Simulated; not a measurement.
# S6Ba2Ag2Er2, PBE: a self-consistent calculation at fixed positions

Program: an electronic-structure code (development build), plane waves with its own PAW datasets. The cell is a slab in vacuum. It was generated, and needn't be a real material.

## Input

Lengths are in Å, energies in eV and positions fractional. Keys for the starting density, mixing and convergence are left out.

```yaml
crystal:
  lattice:
    - [10.769483, 0.0, 0.0]
    - [-0.607121, -3.903045, 0.0]
    - [0.0, 0.0, 15.744029]
  atoms:
    - { symbol: S, position: [0.934118, 0.457376, 0.055284] }
    - { symbol: S, position: [0.002874, 0.513727, 0.27549] }
    - { symbol: S, position: [0.359572, 0.175143, 0.226715] }
    - { symbol: S, position: [0.690435, 0.81681, 0.252621] }
    - { symbol: S, position: [0.586184, 0.309084, 0.046814] }
    - { symbol: S, position: [0.309204, 0.639671, 0.034849] }
    - { symbol: Ba, position: [0.106482, 0.085125, 0.131088] }
    - { symbol: Ba, position: [0.263857, 0.57236, 0.373123] }
    - { symbol: Ag, position: [0.81694, 0.404905, 0.176659] }
    - { symbol: Ag, position: [0.576632, 0.268424, 0.324312] }
    - { symbol: Er, position: [0.886079, 0.90485, 0.352742] }
    - { symbol: Er, position: [0.488031, 0.746722, 0.145446] }
kpoints:
  mp_grid: { grid: [2, 5, 1], shift: [0.0, 0.5, 0.0] }
magnetization:
  spin_polarized: false
scf:
  occupations: { method: fermi_dirac }
  lower_state_search: "off"
hamiltonian:
  pseudopotentials: { kind: paw }
  xc: pbe
basis:
  ecutwfc: 420
```

## Result

- Free energy: -56673.8322 eV per cell, -4722.8193 eV per atom (its zero depends on the PAW datasets)
- Energy extrapolated to zero smearing: -56673.2020 eV per cell
- Valence electrons: 138
- k-points at the start of the run: 6
- Spin: not polarised

Electrons near each atom are the smooth valence density's integral over a sphere (radii in Å: S 1.32, Ba 1.40, Ag 1.40, Er 1.40). The spheres may overlap, only waves up to 11 Å⁻¹ are summed, and the values aren't ionic charges.

| Atom | Electrons |
|---|---|
| S 1 | 5.29 |
| S 2 | 5.46 |
| S 3 | 5.34 |
| S 4 | 5.41 |
| S 5 | 5.06 |
| S 6 | 5.11 |
| Ba 7 | 7.43 |
| Ba 8 | 7.35 |
| Ag 9 | 18.14 |
| Ag 10 | 17.96 |
| Er 11 | 20.12 |
| Er 12 | 20.05 |

Long-wave Fourier components of the smooth valence density, as the integral over the cell of the density times exp(-iG·r), in electrons:

| h k l | d, Å | Re | Im |
|---|---|---|---|
| 0 0 1 | 15.744 | 17.0 | -104 |
| 1 0 0 | 10.642 | -9.38 | 23.7 |
| 1 0 1 | 8.816 | 13.6 | 3.07 |
| 1 0 -1 | 8.816 | -32.4 | -11.4 |
| 0 0 2 | 7.872 | -35.2 | -8.26 |
| 1 0 2 | 6.329 | -1.81 | -6.75 |
| 1 0 -2 | 6.329 | 9.05 | -29.4 |
| 2 0 0 | 5.321 | 16.9 | 18.4 |
| 0 0 3 | 5.248 | 9.73 | -14.1 |
| 2 0 1 | 5.041 | 20.5 | -12.6 |
| 2 0 -1 | 5.041 | -6.96 | 13.3 |
| 1 0 3 | 4.707 | -0.43 | 3.16 |
| 1 0 -3 | 4.707 | 13.4 | 6.16 |
| 2 0 2 | 4.408 | -2.02 | -9.95 |

This state isn't known to be the ground state. Spin polarisation was switched off, and a magnetic state may lie much lower.
